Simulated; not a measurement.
# Ag4Cd4, PBE: a self-consistent calculation at fixed positions

Program: an electronic-structure code (development build), plane waves with its own PAW datasets. The cell is strained, with displaced atoms. It was generated, and needn't be a real material.

## Input

Lengths are in Å, energies in eV and positions fractional. Keys for the starting density, mixing and convergence are left out.

```yaml
crystal:
  lattice:
    - [6.663582, 3.313683, -0.051126]
    - [-0.060261, 6.747889, -0.00729]
    - [-0.02374, -0.003645, 3.360253]
  atoms:
    - { symbol: Ag, position: [0.987614, 0.010779, 0.993045] }
    - { symbol: Ag, position: [0.985877, 0.503946, 0.999891] }
    - { symbol: Ag, position: [0.506871, 0.260265, 0.988336] }
    - { symbol: Ag, position: [0.49992, 0.750837, 0.00731] }
    - { symbol: Cd, position: [0.249514, 0.128091, 0.498831] }
    - { symbol: Cd, position: [0.249891, 0.623537, 0.515053] }
    - { symbol: Cd, position: [0.749257, 0.374944, 0.499987] }
    - { symbol: Cd, position: [0.759022, 0.859583, 0.49603] }
kpoints:
  mp_grid: { grid: [3, 3, 5], shift: [0.5, 0.5, 0.5] }
magnetization:
  spin_polarized: false
scf:
  occupations: { method: fermi_dirac }
  lower_state_search: "off"
hamiltonian:
  pseudopotentials: { kind: paw }
  xc: pbe
basis:
  ecutwfc: 420
```

## Result

- Free energy: -63380.4854 eV per cell, -7922.5607 eV per atom (its zero depends on the PAW datasets)
- Energy extrapolated to zero smearing: -63380.4616 eV per cell
- Valence electrons: 156
- k-points at the start of the run: 23
- Spin: not polarised

Electrons near each atom are the smooth valence density's integral over a sphere (radii in Å: Ag 1.40, Cd 1.40). The spheres may overlap, only waves up to 11 Å⁻¹ are summed, and the values aren't ionic charges.

| Atom | Electrons |
|---|---|
| Ag 1 | 18.07 |
| Ag 2 | 18.09 |
| Ag 3 | 18.06 |
| Ag 4 | 18.07 |
| Cd 5 | 18.73 |
| Cd 6 | 18.75 |
| Cd 7 | 18.82 |
| Cd 8 | 18.78 |

Long-wave Fourier components of the smooth valence density, as its integral over the cell times exp(-iG·r), in electrons:

| h k l | d, Å | Re | Im |
|---|---|---|---|
| 1 0 0 | 6.692 | 0.91 | 3.60 |
| 0 1 0 | 6.069 | -2.68 | 0.10 |
| 1 1 0 | 5.982 | 1.02 | -1.13 |
| 1 -1 0 | 3.753 | 2.08 | -1.03 |
| 2 1 0 | 3.691 | -2.01 | -0.22 |
| 1 2 0 | 3.373 | -3.34 | -4.56 |
| 0 0 1 | 3.360 | -3.25 | 1.88 |
| 2 0 0 | 3.346 | -3.59 | 4.75 |
| 0 2 0 | 3.034 | -2.93 | -0.81 |
| 1 0 -1 | 3.020 | -2.23 | 2.42 |
| 2 2 0 | 2.991 | 1.58 | 4.72 |
| 1 0 1 | 2.986 | 0.63 | 2.80 |
| 0 1 1 | 2.945 | 1.24 | -1.74 |
| 1 1 -1 | 2.940 | 4.12 | -2.46 |

This state isn't known to be the ground state.
